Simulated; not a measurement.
# SSe3CrSc2, PBE: a self-consistent calculation at fixed positions

Program: an electronic-structure code (development build), plane waves with its own PAW datasets. The cell is a crystal's, with a point defect. It was generated, and needn't be a real material.

## Input

Lengths are in Å, energies in eV and positions fractional. Keys for the starting density, mixing and convergence are left out.

```yaml
crystal:
  lattice:
    - [-0.046412, 3.536156, 0.042614]
    - [3.961898, -1.753802, 5.479097]
    - [3.091016, -0.107808, -5.556412]
  atoms:
    - { symbol: S, position: [0.621472, 0.27178, 0.98495] }
    - { symbol: Se, position: [0.380619, 0.748617, 0.036196] }
    - { symbol: Cr, position: [0.998181, 0.993636, 0.004203] }
    - { symbol: Se, position: [0.891111, 0.79564, 0.538198] }
    - { symbol: Se, position: [0.113963, 0.215907, 0.452508] }
    - { symbol: Sc, position: [0.245619, 0.50166, 0.311122] }
    - { symbol: Sc, position: [0.749256, 0.491317, 0.678336] }
kpoints:
  mp_grid: { grid: [5, 3, 3], shift: [0.5, 0.5, 0.0] }
magnetization:
  spin_polarized: true
  magnetic_field: 21.0
scf:
  occupations: { method: fermi_dirac }
hamiltonian:
  pseudopotentials: { kind: paw }
  xc: pbe
basis:
  ecutwfc: 420
```

## Result

- Free energy: -24966.3182 eV per cell, -3566.6169 eV per atom (its zero depends on the PAW datasets)
- Energy extrapolated to zero smearing: -24966.2615 eV per cell
- Valence electrons: 90
- k-points at the start of the run: 23
- Spin: collinear
- Total spin moment of the cell: about 3.7 μB

Electrons near each atom are the smooth valence density's integral over a sphere (radii in Å: S 1.32, Se 1.40, Cr 1.40, Sc 1.40). The spheres may overlap, only waves up to 11 Å⁻¹ are summed, and the values aren't ionic charges. The spin moments are the program's own, from other spheres that don't overlap.

| Atom | Electrons | Spin moment, μB |
|---|---|---|
| S 1 | 5.34 | -0.03 |
| Se 2 | 15.17 | -0.05 |
| Cr 3 | 13.18 | 2.99 |
| Se 4 | 15.19 | -0.03 |
| Se 5 | 15.30 | -0.02 |
| Sc 6 | 9.85 | 0.10 |
| Sc 7 | 9.80 | 0.13 |

Long-wave Fourier components of the smooth valence density, as its integral over the cell times exp(-iG·r), in electrons:

| h k l | d, Å | Re | Im |
|---|---|---|---|
| 0 1 0 | 6.116 | 0.17 | 9.33 |
| 0 0 1 | 5.745 | -3.95 | -4.11 |
| 0 1 -1 | 5.530 | 15.1 | 9.74 |
| 0 1 1 | 3.506 | 7.02 | 8.92 |
| 1 -1 0 | 3.406 | 18.7 | 6.19 |
| 1 0 0 | 3.385 | 17.2 | -5.99 |
| 0 2 -1 | 3.360 | 13.5 | -2.95 |
| 0 1 -2 | 3.174 | 6.42 | 8.49 |
| 1 0 -1 | 3.133 | 0.72 | -6.40 |
| 0 2 0 | 3.058 | -10.9 | 3.32 |
| 1 -1 1 | 3.045 | 0.69 | 6.36 |
| 0 0 2 | 2.873 | 31.0 | -4.17 |
| 1 -1 -1 | 2.826 | -31.6 | 4.72 |
| 0 2 -2 | 2.765 | -31.3 | 0.47 |

This state isn't known to be the ground state.
